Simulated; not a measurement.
# Cu2Pd4SnMn, a composed functional: a self-consistent calculation at fixed positions

Program: an electronic-structure code (development build), plane waves with its own PAW datasets. The cell is a known structure type with other elements put in, at an estimated volume. It was generated, and needn't be a real material.

## Input

Lengths are in Å, energies in eV and positions fractional. Keys for the starting density, mixing and convergence are left out.

```yaml
crystal:
  lattice:
    - [5.089957, 0.0, 0.0]
    - [0.0, 5.089957, 0.0]
    - [0.0, 0.0, 5.089957]
  atoms:
    - { symbol: Cu, position: [0.0, 0.5, 0.5003] }
    - { symbol: Cu, position: [0.5, 0.0, 0.4997] }
    - { symbol: Pd, position: [0.2552, 0.2551, 0.2554] }
    - { symbol: Pd, position: [0.2551, 0.7448, 0.7446] }
    - { symbol: Pd, position: [0.7448, 0.7449, 0.2554] }
    - { symbol: Pd, position: [0.7449, 0.2552, 0.7446] }
    - { symbol: Sn, position: [0.0, 0.0, 0.0] }
    - { symbol: Mn, position: [0.5, 0.5, 0.0] }
kpoints:
  mp_grid: { grid: [2, 2, 2], shift: [0, 0, 0] }
magnetization:
  spin_polarized: false
scf:
  occupations: { method: gaussian, width: 0.0347 }
hamiltonian:
  pseudopotentials: { kind: paw }
  xc:
    exchange: pbe
    correlation: pbe
    exx: { coeff: 0.179, omega: 0.272 }
basis:
  ecutwfc: 420
```

## Result

The hybrid ran on the mesh above. Its free energy and density were then corrected to a 4×4×4 mesh, by adding the change that a PBE run showed between the two meshes.

- Free energy: -51059.7403 eV per cell, -6382.4675 eV per atom (its zero depends on the PAW datasets)
- Valence electrons: 139
- k-points at the start of the run: 6
- Spin: not polarised

Electrons near each atom are the smooth valence density's integral over a sphere (radii in Å: Cu 1.40, Pd 1.40, Sn 1.40, Mn 1.40). The spheres may overlap, only waves up to 11 Å⁻¹ are summed, and the values aren't ionic charges.

| Atom | Electrons |
|---|---|
| Cu 1 | 19.52 |
| Cu 2 | 19.52 |
| Pd 3 | 17.95 |
| Pd 4 | 17.95 |
| Pd 5 | 17.95 |
| Pd 6 | 17.95 |
| Sn 7 | 13.23 |
| Mn 8 | 15.33 |

Long-wave Fourier components of the smooth valence density, as its integral over the cell times exp(-iG·r), in electrons:

| h k l | d, Å | Re | Im |
|---|---|---|---|
| 0 0 1 | 5.090 | -12.1 | 0.00 |
| 0 1 0 | 5.090 | -3.70 | 0.00 |
| 1 0 0 | 5.090 | -3.70 | 0.00 |
| 0 1 1 | 3.599 | -1.99 | -0.08 |
| 0 1 -1 | 3.599 | -1.99 | 0.08 |
| 1 0 1 | 3.599 | -1.99 | 0.08 |
| 1 0 -1 | 3.599 | -1.99 | -0.08 |
| 1 1 0 | 3.599 | -10.6 | 0.00 |
| 1 -1 0 | 3.599 | -10.6 | 0.00 |
| 1 1 1 | 2.939 | 47.1 | 45.7 |
| 1 1 -1 | 2.939 | 47.1 | -45.7 |
| 1 -1 1 | 2.939 | 47.1 | -45.7 |
| 1 -1 -1 | 2.939 | 47.1 | 45.7 |
| 0 0 2 | 2.545 | 2.95 | 0.00 |

This state isn't known to be the ground state.
